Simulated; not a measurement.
# YSi2Co3, r2SCAN: a self-consistent calculation at fixed positions

Program: an electronic-structure code (development build), plane waves with its own PAW datasets. The cell is a known structure type with other elements put in, then strained and with its atoms displaced. It was generated, and needn't be a real material.

## Input

Lengths are in Å, energies in eV and positions fractional. Keys for the starting density, mixing and convergence are left out.

```yaml
crystal:
  lattice:
    - [5.651431, -0.01119, -0.033814]
    - [-2.835406, 4.905315, -0.079143]
    - [-0.01868, -0.061272, 3.067586]
  atoms:
    - { symbol: "Y", position: [0.016939, 0.006342, 0.001203] }
    - { symbol: Si, position: [0.34287, 0.688661, 0.001995] }
    - { symbol: Si, position: [0.697588, 0.331722, 0.055798] }
    - { symbol: Co, position: [0.522601, 0.998323, 0.539647] }
    - { symbol: Co, position: [0.458703, 0.45288, 0.385487] }
    - { symbol: Co, position: [0.014911, 0.507595, 0.463935] }
kpoints:
  mp_grid: { grid: [4, 4, 6], shift: [0.0, 0.5, 0.5] }
magnetization:
  spin_polarized: false
scf:
  occupations: { method: fermi_dirac }
  lower_state_search: "off"
hamiltonian:
  pseudopotentials: { kind: paw }
  xc: r2scan
basis:
  ecutwfc: 500
```

## Result

- Free energy: -20533.2909 eV per cell, -3422.2151 eV per atom (its zero depends on the PAW datasets)
- Energy extrapolated to zero smearing: -20533.2176 eV per cell
- Valence electrons: 70
- k-points at the start of the run: 48
- Spin: not polarised

Electrons near each atom are the smooth valence density's integral over a sphere (radii in Å: Y 1.40, Si 1.40, Co 1.39). The spheres may overlap, only waves up to 11 Å⁻¹ are summed, and the values aren't ionic charges.

| Atom | Electrons |
|---|---|
| Y 1 | 8.88 |
| Si 2 | 4.33 |
| Si 3 | 4.50 |
| Co 4 | 17.29 |
| Co 5 | 17.11 |
| Co 6 | 17.37 |

Long-wave Fourier components of the smooth valence density, as its integral over the cell times exp(-iG·r), in electrons:

| h k l | d, Å | Re | Im |
|---|---|---|---|
| 1 -1 0 | 4.904 | -10.1 | 2.11 |
| 0 1 0 | 4.897 | -8.66 | -3.73 |
| 1 0 0 | 4.886 | -8.80 | -3.73 |
| 0 0 1 | 3.066 | -26.9 | -8.77 |
| 1 -2 0 | 2.832 | -4.89 | 5.97 |
| 2 -1 0 | 2.825 | -5.98 | -5.75 |
| 1 1 0 | 2.821 | -7.49 | 8.70 |
| 0 1 -1 | 2.646 | 14.8 | -11.4 |
| 1 0 -1 | 2.633 | 14.6 | -0.76 |
| 1 -1 1 | 2.610 | 16.6 | -9.95 |
| 1 -1 -1 | 2.589 | 18.1 | 5.67 |
| 1 0 1 | 2.562 | 9.53 | 3.25 |
| 0 1 1 | 2.553 | 9.68 | 14.7 |
| 2 -2 0 | 2.452 | 36.7 | -5.72 |

This state isn't known to be the ground state.
